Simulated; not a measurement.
# CoS4Mo2, r2SCAN: a self-consistent calculation at fixed positions

Program: an electronic-structure code (development build), plane waves with its own PAW datasets. The cell is strained, with displaced atoms. It was generated, and needn't be a real material.

## Input

Lengths are in Å, energies in eV and positions fractional. Keys for the starting density, mixing and convergence are left out.

```yaml
crystal:
  lattice:
    - [0.005418, 3.306299, 0.020077]
    - [3.715741, -1.615414, 5.183416]
    - [2.892087, -0.026913, -5.209863]
  atoms:
    - { symbol: Co, position: [0.928232, 0.015344, 0.045716] }
    - { symbol: S, position: [0.426195, 0.751631, 0.062712] }
    - { symbol: S, position: [0.587984, 0.253787, 0.941875] }
    - { symbol: S, position: [0.055619, 0.241856, 0.489192] }
    - { symbol: S, position: [0.896948, 0.752537, 0.538876] }
    - { symbol: Mo, position: [0.273644, 0.517684, 0.316912] }
    - { symbol: Mo, position: [0.729136, 0.476076, 0.627307] }
kpoints:
  mp_grid: { grid: [6, 3, 4], shift: [0.0, 0.0, 0.5] }
magnetization:
  spin_polarized: false
scf:
  occupations: { method: fermi_dirac, width: 0.1122 }
  lower_state_search: "off"
hamiltonian:
  pseudopotentials: { kind: paw }
  xc: r2scan
basis:
  ecutwfc: 500
```

## Result

- Free energy: -18690.7984 eV per cell, -2670.1141 eV per atom (its zero depends on the PAW datasets)
- Energy extrapolated to zero smearing: -18690.7038 eV per cell
- Valence electrons: 69
- k-points at the start of the run: 36
- Spin: not polarised

Electrons near each atom are the smooth valence density's integral over a sphere (radii in Å: Co 1.39, S 1.32, Mo 1.40). The spheres may overlap, only waves up to 11 Å⁻¹ are summed, and the values aren't ionic charges.

| Atom | Electrons |
|---|---|
| Co 1 | 16.65 |
| S 2 | 5.43 |
| S 3 | 5.34 |
| S 4 | 6.11 |
| S 5 | 6.09 |
| Mo 6 | 13.14 |
| Mo 7 | 13.71 |

Long-wave Fourier components of the smooth valence density, as its integral over the cell times exp(-iG·r), in electrons:

| h k l | d, Å | Re | Im |
|---|---|---|---|
| 0 1 0 | 5.772 | -7.45 | -1.94 |
| 0 0 1 | 5.384 | 1.54 | -5.92 |
| 0 1 -1 | 5.202 | 22.6 | 1.44 |
| 0 1 1 | 3.296 | 24.4 | -2.73 |
| 1 0 0 | 3.186 | 9.30 | 6.73 |
| 0 2 -1 | 3.171 | 7.78 | 2.72 |
| 1 -1 0 | 3.171 | 11.3 | 7.16 |
| 0 1 -2 | 2.977 | 13.0 | 3.07 |
| 1 0 -1 | 2.902 | 15.3 | 5.03 |
| 0 2 0 | 2.886 | 16.7 | -1.80 |
| 1 -1 1 | 2.879 | 21.5 | 4.93 |
| 0 0 2 | 2.692 | 12.6 | -8.98 |
| 1 -1 -1 | 2.606 | -8.33 | 10.4 |
| 1 0 1 | 2.606 | -5.69 | 0.29 |

This state isn't known to be the ground state.
